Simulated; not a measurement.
# MgTlPdMn3N, r2SCAN: a self-consistent calculation at fixed positions

Program: an electronic-structure code (development build), plane waves with its own PAW datasets. The cell is a stack of two films. It was generated, and needn't be a real material.

## Input

Lengths are in Å, energies in eV and positions fractional. Keys for the starting density, mixing and convergence are left out.

```yaml
crystal:
  lattice:
    - [3.707514, -0.007695, -0.003086]
    - [-0.007695, 3.723774, 0.000143]
    - [-0.006657, 0.000309, 8.018704]
  atoms:
    - { symbol: Mg, position: [0.413819, 0.122639, 0.295338] }
    - { symbol: Tl, position: [0.929823, 0.599365, 0.106873] }
    - { symbol: Pd, position: [0.450571, 0.917884, 0.568671] }
    - { symbol: Mn, position: [0.449758, 0.398489, 0.823352] }
    - { symbol: Mn, position: [0.958191, 0.885989, 0.839144] }
    - { symbol: Mn, position: [0.962809, 0.421268, 0.570768] }
    - { symbol: "N", position: [0.927095, 0.398447, 0.826491] }
kpoints:
  mp_grid: { grid: [5, 5, 3], shift: [0.5, 0.5, 0.5] }
magnetization:
  spin_polarized: false
scf:
  occupations: { method: fermi_dirac }
  lower_state_search: "off"
hamiltonian:
  pseudopotentials: { kind: paw }
  xc: r2scan
basis:
  ecutwfc: 500
```

## Result

- Free energy: -32462.8945 eV per cell, -4637.5564 eV per atom (its zero depends on the PAW datasets)
- Energy extrapolated to zero smearing: -32462.7210 eV per cell
- Valence electrons: 91
- k-points at the start of the run: 38
- Spin: not polarised

Electrons near each atom are the smooth valence density's integral over a sphere (radii in Å: Mg 1.40, Tl 1.40, Pd 1.40, Mn 1.40, N 1.02). The spheres may overlap, only waves up to 11 Å⁻¹ are summed, and the values aren't ionic charges.

| Atom | Electrons |
|---|---|
| Mg 1 | 9.02 |
| Tl 2 | 11.50 |
| Pd 3 | 17.45 |
| Mn 4 | 15.31 |
| Mn 5 | 15.38 |
| Mn 6 | 14.44 |
| N 7 | 5.28 |

Long-wave Fourier components of the smooth valence density, as its integral over the cell times exp(-iG·r), in electrons:

| h k l | d, Å | Re | Im |
|---|---|---|---|
| 0 0 1 | 8.019 | -5.57 | 25.7 |
| 0 0 2 | 4.009 | -2.71 | -0.60 |
| 0 1 0 | 3.724 | -3.41 | -0.82 |
| 1 0 0 | 3.708 | 3.07 | -0.73 |
| 0 1 1 | 3.377 | -9.38 | -0.11 |
| 0 1 -1 | 3.377 | -7.66 | 8.28 |
| 1 0 -1 | 3.367 | 12.9 | 1.86 |
| 1 0 1 | 3.363 | 9.19 | 9.40 |
| 0 1 2 | 2.729 | 5.38 | 12.7 |
| 0 1 -2 | 2.728 | -8.15 | 1.55 |
| 1 0 -2 | 2.724 | 2.52 | 7.61 |
| 1 0 2 | 2.720 | 7.99 | -2.22 |
| 0 0 3 | 2.673 | -24.7 | 17.2 |
| 1 -1 0 | 2.633 | -9.18 | -13.8 |

This state isn't known to be the ground state.
